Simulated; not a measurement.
# Li2MnO2, PBE0: a self-consistent calculation at fixed positions

Program: an electronic-structure code (development build), plane waves with its own PAW datasets. The cell matches entry 1513959 of the Crystallography Open Database, at 1.037 times its volume per atom.

## Input

Lengths are in Å, energies in eV and positions fractional. Keys for the starting density, mixing and convergence are left out.

```yaml
crystal:
  lattice:
    - [3.2338931, 0.0, 0.0]
    - [-1.61694655, 2.8006324, 0.0]
    - [0.0, 0.0, 5.36755402]
  atoms:
    - { symbol: Li, position: [0.6667, 0.3333, 0.391] }
    - { symbol: Li, position: [0.3333, 0.6667, 0.609] }
    - { symbol: Mn, position: [0.0, 0.0, 0.0], spin: 4.5 }
    - { symbol: O, position: [0.3333, 0.6667, 0.249] }
    - { symbol: O, position: [0.6667, 0.3333, 0.751] }
kpoints:
  mp_grid: { grid: [4, 4, 2], shift: [0, 0, 0] }
magnetization:
  spin_polarized: true
scf:
  occupations: { method: cold, width: 0.021 }
hamiltonian:
  pseudopotentials: { kind: paw }
  xc: pbe0
basis:
  ecutwfc: 420
```

## Result

The hybrid ran on the mesh above. Its free energy and density were then corrected to a 6×6×4 mesh, by adding the change that a PBE run showed between the two meshes.

- Free energy: -5446.5639 eV per cell, -1089.3128 eV per atom (its zero depends on the PAW datasets)
- Valence electrons: 33
- k-points at the start of the run: 14
- Spin: collinear
- Total spin moment of the cell: about 5.0 μB

Electrons near each atom are the smooth valence density's integral over a sphere (radii in Å: Li 1.40, Mn 1.40, O 0.95). The spheres may overlap, only waves up to 11 Å⁻¹ are summed, and the values aren't ionic charges. The spin moments are the program's own, from other spheres that don't overlap.

| Atom | Electrons | Spin moment, μB |
|---|---|---|
| Li 1 | 3.75 | 0.00 |
| Li 2 | 3.75 | 0.00 |
| Mn 3 | 13.95 | 4.36 |
| O 4 | 5.70 | 0.10 |
| O 5 | 5.70 | 0.10 |

Long-wave Fourier components of the smooth valence density, as its integral over the cell times exp(-iG·r), in electrons:

| h k l | d, Å | Re | Im |
|---|---|---|---|
| 0 0 1 | 5.368 | 9.28 | 0.00 |
| 1 -1 0 | 2.801 | 3.71 | 0.00 |
| 0 1 0 | 2.801 | 3.72 | 0.00 |
| 1 0 0 | 2.801 | 3.72 | 0.00 |
| 0 0 2 | 2.684 | 1.88 | 0.00 |
| 1 -1 1 | 2.483 | 15.4 | 0.00 |
| 1 -1 -1 | 2.483 | 5.54 | 0.00 |
| 0 1 1 | 2.483 | 15.4 | 0.00 |
| 0 1 -1 | 2.483 | 5.54 | 0.00 |
| 1 0 1 | 2.483 | 5.54 | 0.00 |
| 1 0 -1 | 2.483 | 15.4 | 0.00 |
| 1 -1 2 | 1.938 | 12.5 | 0.00 |
| 1 -1 -2 | 1.938 | 7.41 | 0.00 |
| 0 1 2 | 1.938 | 12.5 | 0.00 |

This state isn't known to be the ground state.
